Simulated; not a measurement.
# Ti4B4, r2SCAN: a self-consistent calculation at fixed positions

Program: an electronic-structure code (development build), plane waves with its own PAW datasets. The cell is strained, with displaced atoms. It was generated, and needn't be a real material.

## Input

Lengths are in Å, energies in eV and positions fractional. Keys for the starting density, mixing and convergence are left out.

```yaml
crystal:
  lattice:
    - [4.568991, -0.023152, 0.036401]
    - [-0.031072, 6.026658, -0.034315]
    - [0.024427, -0.017157, 3.017131]
  atoms:
    - { symbol: Ti, position: [0.144814, 0.182007, 0.217626] }
    - { symbol: Ti, position: [0.877451, 0.785277, 0.751807] }
    - { symbol: Ti, position: [0.594813, 0.327394, 0.746337] }
    - { symbol: Ti, position: [0.383568, 0.66811, 0.249328] }
    - { symbol: B, position: [0.633367, 0.049328, 0.223761] }
    - { symbol: B, position: [0.404327, 0.949972, 0.779495] }
    - { symbol: B, position: [0.069369, 0.494247, 0.744269] }
    - { symbol: B, position: [0.934937, 0.517255, 0.27082] }
kpoints:
  mp_grid: { grid: [4, 3, 6], shift: [0.0, 0.5, 0.0] }
magnetization:
  spin_polarized: false
scf:
  occupations: { method: fermi_dirac, width: 0.0496 }
  lower_state_search: "off"
hamiltonian:
  pseudopotentials: { kind: paw }
  xc: r2scan
basis:
  ecutwfc: 500
```

## Result

- Free energy: -10648.8074 eV per cell, -1331.1009 eV per atom (its zero depends on the PAW datasets)
- Energy extrapolated to zero smearing: -10648.7889 eV per cell
- Valence electrons: 60
- k-points at the start of the run: 38
- Spin: not polarised

Electrons near each atom are the smooth valence density's integral over a sphere (radii in Å: Ti 1.40, B 1.15). The spheres may overlap, only waves up to 11 Å⁻¹ are summed, and the values aren't ionic charges.

| Atom | Electrons |
|---|---|
| Ti 1 | 11.25 |
| Ti 2 | 11.49 |
| Ti 3 | 11.33 |
| Ti 4 | 11.40 |
| B 5 | 3.05 |
| B 6 | 3.10 |
| B 7 | 3.67 |
| B 8 | 3.61 |

Long-wave Fourier components of the smooth valence density, as its integral over the cell times exp(-iG·r), in electrons:

| h k l | d, Å | Re | Im |
|---|---|---|---|
| 0 1 0 | 6.026 | -3.65 | 0.75 |
| 1 0 0 | 4.568 | -1.54 | -1.57 |
| 1 -1 0 | 3.658 | 5.94 | -2.51 |
| 1 1 0 | 3.623 | 1.80 | 1.42 |
| 0 0 1 | 3.017 | 1.71 | 0.17 |
| 0 2 0 | 3.013 | -14.2 | -2.88 |
| 0 1 -1 | 2.710 | 2.67 | 0.11 |
| 0 1 1 | 2.686 | -0.06 | -2.10 |
| 1 0 1 | 2.536 | -14.2 | -1.05 |
| 1 -2 0 | 2.527 | 10.6 | 1.11 |
| 1 2 0 | 2.504 | -11.6 | -1.93 |
| 1 0 -1 | 2.499 | 14.9 | -1.11 |
| 1 -1 1 | 2.350 | 16.7 | 0.28 |
| 1 1 1 | 2.325 | -14.1 | -1.94 |

This state isn't known to be the ground state.
